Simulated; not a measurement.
# In2Te4Ag2, PBE: a self-consistent calculation at fixed positions

Program: an electronic-structure code (development build), plane waves with its own PAW datasets. The cell is a crystal's, with a point defect. It was generated, and needn't be a real material.

## Input

Lengths are in Å, energies in eV and positions fractional. Keys for the starting density, mixing and convergence are left out.

```yaml
crystal:
  lattice:
    - [-0.081492, 6.510095, -0.014104]
    - [6.360445, -0.081492, 0.059525]
    - [3.081338, 3.228077, -6.388921]
  atoms:
    - { symbol: In, position: [0.50795, 0.570831, 0.004014] }
    - { symbol: Te, position: [0.256516, 0.694206, 0.510892] }
    - { symbol: Te, position: [0.416339, 0.379946, 0.732422] }
    - { symbol: In, position: [0.650553, 0.131239, 0.260837] }
    - { symbol: Te, position: [0.830493, 0.894358, 0.750455] }
    - { symbol: Te, position: [0.125063, 0.621048, 0.278511] }
    - { symbol: Ag, position: [0.039224, 0.028165, 0.968767] }
    - { symbol: Ag, position: [0.78915, 0.297753, 0.472244] }
kpoints:
  mp_grid: { grid: [3, 3, 3], shift: [0.5, 0.0, 0.5] }
magnetization:
  spin_polarized: false
scf:
  occupations: { method: cold, width: 0.2992 }
  lower_state_search: "off"
hamiltonian:
  pseudopotentials: { kind: paw }
  xc: pbe
basis:
  ecutwfc: 420
```

## Result

- Free energy: -54293.5422 eV per cell, -6786.6928 eV per atom (its zero depends on the PAW datasets)
- Energy extrapolated to zero smearing: -54293.5401 eV per cell
- Valence electrons: 128
- k-points at the start of the run: 14
- Spin: not polarised

Electrons near each atom are the smooth valence density's integral over a sphere (radii in Å: In 1.40, Te 1.40, Ag 1.40). The spheres may overlap, only waves up to 11 Å⁻¹ are summed, and the values aren't ionic charges.

| Atom | Electrons |
|---|---|
| In 1 | 11.67 |
| Te 2 | 14.26 |
| Te 3 | 14.18 |
| In 4 | 11.36 |
| Te 5 | 14.26 |
| Te 6 | 14.39 |
| Ag 7 | 17.98 |
| Ag 8 | 18.28 |

Long-wave Fourier components of the smooth valence density, as its integral over the cell times exp(-iG·r), in electrons:

| h k l | d, Å | Re | Im |
|---|---|---|---|
| 0 0 1 | 6.411 | -7.40 | 3.95 |
| 1 0 1 | 5.813 | 0.48 | -9.60 |
| 1 0 0 | 5.794 | 7.03 | 3.74 |
| 0 1 0 | 5.738 | -4.39 | -1.32 |
| 0 1 1 | 5.655 | 17.3 | 12.0 |
| 1 -1 0 | 4.607 | -0.91 | 10.2 |
| 1 1 1 | 4.492 | -5.30 | -9.91 |
| 1 -1 1 | 3.770 | 47.7 | 44.3 |
| 1 -1 -1 | 3.713 | 48.6 | -45.6 |
| 1 1 0 | 3.696 | 46.4 | 26.8 |
| 1 1 2 | 3.661 | 41.0 | -46.2 |
| 1 0 2 | 3.579 | 4.09 | 6.51 |
| 0 1 -1 | 3.578 | 16.4 | -1.53 |
| 1 0 -1 | 3.566 | 2.65 | -0.13 |

This state isn't known to be the ground state.
